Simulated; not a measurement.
# ScNi5, PBE: a self-consistent calculation at fixed positions

Program: an electronic-structure code (development build), plane waves with its own PAW datasets. The cell matches entry 1538129 of the Crystallography Open Database, at 1.029 times its volume per atom.

## Input

Lengths are in Å, energies in eV and positions fractional. Keys for the starting density, mixing and convergence are left out.

```yaml
crystal:
  lattice:
    - [2.392716, 4.144306, 0.0]
    - [-2.392716, 4.144306, 0.0]
    - [0.0, 0.0, 3.796039]
  atoms:
    - { symbol: Sc, position: [0.0, 0.0, 0.0] }
    - { symbol: Ni, position: [0.5, 0.5, 0.5] }
    - { symbol: Ni, position: [0.5, 0.0, 0.5] }
    - { symbol: Ni, position: [0.0, 0.5, 0.5] }
    - { symbol: Ni, position: [0.3333, 0.3334, 0.0] }
    - { symbol: Ni, position: [0.6666, 0.6667, 0.0] }
kpoints:
  mp_grid: { grid: [4, 4, 5], shift: [0.0, 0.0, 0.0] }
magnetization:
  spin_polarized: false
scf:
  occupations: { method: fermi_dirac }
  lower_state_search: "off"
hamiltonian:
  pseudopotentials: { kind: paw }
  xc: pbe
basis:
  ecutwfc: 420
```

## Result

- Free energy: -31336.1521 eV per cell, -5222.6920 eV per atom (its zero depends on the PAW datasets)
- Energy extrapolated to zero smearing: -31336.0320 eV per cell
- Valence electrons: 101
- k-points at the start of the run: 21
- Spin: not polarised

Electrons near each atom are the smooth valence density's integral over a sphere (radii in Å: Sc 1.40, Ni 1.38). The spheres may overlap, only waves up to 11 Å⁻¹ are summed, and the values aren't ionic charges.

| Atom | Electrons |
|---|---|
| Sc 1 | 9.54 |
| Ni 2 | 17.97 |
| Ni 3 | 17.97 |
| Ni 4 | 17.97 |
| Ni 5 | 17.99 |
| Ni 6 | 17.99 |

Long-wave Fourier components of the smooth valence density, as its integral over the cell times exp(-iG·r), in electrons:

| h k l | d, Å | Re | Im |
|---|---|---|---|
| 1 1 0 | 4.144 | -22.9 | 0.00 |
| 0 1 0 | 4.144 | -22.9 | 0.00 |
| 1 0 0 | 4.144 | -22.9 | 0.00 |
| 0 0 1 | 3.796 | -7.42 | 0.00 |
| 1 1 1 | 2.799 | 5.91 | 0.00 |
| 1 1 -1 | 2.799 | 5.91 | 0.00 |
| 0 1 1 | 2.799 | 5.91 | 0.00 |
| 0 1 -1 | 2.799 | 5.91 | 0.00 |
| 1 0 1 | 2.799 | 5.91 | 0.00 |
| 1 0 -1 | 2.799 | 5.91 | 0.00 |
| 1 2 0 | 2.393 | 16.9 | -0.01 |
| 2 1 0 | 2.393 | 16.9 | 0.01 |
| 1 -1 0 | 2.393 | 16.9 | 0.01 |
| 2 2 0 | 2.072 | 25.6 | 0.00 |

This state isn't known to be the ground state.
